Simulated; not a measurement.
# Rb2Cu2Lu2S6, a composed functional: a self-consistent calculation at fixed positions

Program: an electronic-structure code (development build), plane waves with its own PAW datasets. The cell is a known structure type with other elements put in, then strained and with its atoms displaced. It was generated, and needn't be a real material.

## Input

Lengths are in Å, energies in eV and positions fractional. Keys for the starting density, mixing and convergence are left out.

```yaml
crystal:
  lattice:
    - [4.160257, -0.070215, -0.002615]
    - [2.202972, -7.375466, -0.037813]
    - [0.006755, -0.053902, -10.574213]
  atoms:
    - { symbol: Rb, position: [0.686235, 0.506444, 0.754417] }
    - { symbol: Rb, position: [0.259389, 0.497789, 0.222392] }
    - { symbol: Cu, position: [0.452288, 0.05272, 0.734508] }
    - { symbol: Cu, position: [0.436457, 0.961244, 0.249366] }
    - { symbol: Lu, position: [0.023647, 0.012941, 0.00754] }
    - { symbol: Lu, position: [0.022876, 0.972072, 0.488195] }
    - { symbol: S, position: [0.067792, 0.872315, 0.744487] }
    - { symbol: S, position: [0.957392, 0.112304, 0.245707] }
    - { symbol: S, position: [0.379766, 0.270236, 0.922823] }
    - { symbol: S, position: [0.641105, 0.712541, 0.43896] }
    - { symbol: S, position: [0.557233, 0.755452, 0.049271] }
    - { symbol: S, position: [0.387089, 0.261337, 0.542671] }
kpoints:
  mp_grid: { grid: [5, 3, 2], shift: [0.5, 0.0, 0.0] }
magnetization:
  spin_polarized: false
scf:
  occupations: { method: fermi_dirac }
  lower_state_search: "off"
hamiltonian:
  pseudopotentials: { kind: paw }
  xc: { exchange: rpbe, correlation: lyp }
basis:
  ecutwfc: 420
```

## Result

- Free energy: -54729.4544 eV per cell, -4560.7879 eV per atom (its zero depends on the PAW datasets)
- Energy extrapolated to zero smearing: -54729.2860 eV per cell
- Valence electrons: 142
- k-points at the start of the run: 16
- Spin: not polarised

Electrons near each atom are the smooth valence density's integral over a sphere (radii in Å: Rb 1.40, Cu 1.40, Lu 1.40, S 1.32). The spheres may overlap, only waves up to 11 Å⁻¹ are summed, and the values aren't ionic charges.

| Atom | Electrons |
|---|---|
| Rb 1 | 7.45 |
| Rb 2 | 7.45 |
| Cu 3 | 18.28 |
| Cu 4 | 18.71 |
| Lu 5 | 22.76 |
| Lu 6 | 22.66 |
| S 7 | 5.31 |
| S 8 | 5.65 |
| S 9 | 5.25 |
| S 10 | 5.21 |
| S 11 | 5.32 |
| S 12 | 5.17 |

Long-wave Fourier components of the smooth valence density, as its integral over the cell times exp(-iG·r), in electrons:

| h k l | d, Å | Re | Im |
|---|---|---|---|
| 0 0 1 | 10.574 | -0.38 | -2.56 |
| 0 1 0 | 7.337 | 70.3 | 1.13 |
| 0 1 1 | 6.056 | 8.34 | -8.27 |
| 0 1 -1 | 6.000 | -11.6 | -0.99 |
| 0 0 2 | 5.287 | 0.31 | -2.76 |
| 0 1 2 | 4.310 | 12.0 | 1.25 |
| 0 1 -2 | 4.269 | 13.4 | 4.97 |
| 1 1 0 | 4.037 | 10.6 | -13.5 |
| 1 0 0 | 3.966 | 1.36 | -18.6 |
| 1 1 1 | 3.776 | -5.15 | -9.09 |
| 1 1 -1 | 3.767 | 9.17 | -1.12 |
| 1 0 -1 | 3.716 | 6.76 | 3.01 |
| 1 0 1 | 3.711 | -5.77 | -6.49 |
| 0 2 0 | 3.668 | 59.8 | 0.92 |

This state isn't known to be the ground state.
